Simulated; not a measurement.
# Mo2Au2Os2, r2SCAN: a self-consistent calculation at fixed positions

Program: an electronic-structure code (development build), plane waves with its own PAW datasets. The cell is a known structure type with other elements put in, at an estimated volume. It was generated, and needn't be a real material.

## Input

Lengths are in Å, energies in eV and positions fractional. Keys for the starting density, mixing and convergence are left out.

```yaml
crystal:
  lattice:
    - [4.941414, 0.0, 0.0]
    - [0.0, 4.761219, 0.0]
    - [0.0, 0.0, 8.334207]
  atoms:
    - { symbol: Mo, position: [0.0, 0.0, 0.5498] }
    - { symbol: Mo, position: [0.5, 0.5, 0.4502] }
    - { symbol: Au, position: [0.0, 0.0, 0.0127] }
    - { symbol: Au, position: [0.5, 0.5, 0.9873] }
    - { symbol: Os, position: [0.0, 0.5, 0.2725] }
    - { symbol: Os, position: [0.5, 0.0, 0.7275] }
kpoints:
  mp_grid: { grid: [4, 4, 2], shift: [0.0, 0.5, 0.5] }
magnetization:
  spin_polarized: false
scf:
  occupations: { method: fermi_dirac }
  lower_state_search: "off"
hamiltonian:
  pseudopotentials: { kind: paw }
  xc: r2scan
basis:
  ecutwfc: 500
```

## Result

- Free energy: -59040.5590 eV per cell, -9840.0932 eV per atom (its zero depends on the PAW datasets)
- Energy extrapolated to zero smearing: -59040.4197 eV per cell
- Valence electrons: 98
- k-points at the start of the run: 6
- Spin: not polarised

Electrons near each atom are the smooth valence density's integral over a sphere (radii in Å: Mo 1.40, Au 1.40, Os 1.40). The spheres may overlap, only waves up to 11 Å⁻¹ are summed, and the values aren't ionic charges.

| Atom | Electrons |
|---|---|
| Mo 1 | 11.95 |
| Mo 2 | 11.95 |
| Au 3 | 17.54 |
| Au 4 | 17.54 |
| Os 5 | 14.21 |
| Os 6 | 14.21 |

Long-wave Fourier components of the smooth valence density, as its integral over the cell times exp(-iG·r), in electrons:

| h k l | d, Å | Re | Im |
|---|---|---|---|
| 0 0 1 | 8.334 | 6.97 | 0.00 |
| 1 0 1 | 4.250 | 0.00 | -19.6 |
| 1 0 -1 | 4.250 | 0.00 | 19.6 |
| 0 0 2 | 4.167 | 22.5 | 0.00 |
| 0 1 1 | 4.134 | 0.00 | 26.6 |
| 0 1 -1 | 4.134 | 0.00 | -26.6 |
| 1 1 0 | 3.429 | 22.8 | 0.00 |
| 1 -1 0 | 3.429 | 22.8 | 0.00 |
| 1 0 2 | 3.186 | 0.00 | -7.53 |
| 1 0 -2 | 3.186 | 0.00 | 7.53 |
| 1 1 1 | 3.171 | 12.1 | 0.00 |
| 1 1 -1 | 3.171 | 12.1 | 0.00 |
| 1 -1 1 | 3.171 | 12.1 | 0.00 |
| 1 -1 -1 | 3.171 | 12.1 | 0.00 |

This state isn't known to be the ground state.
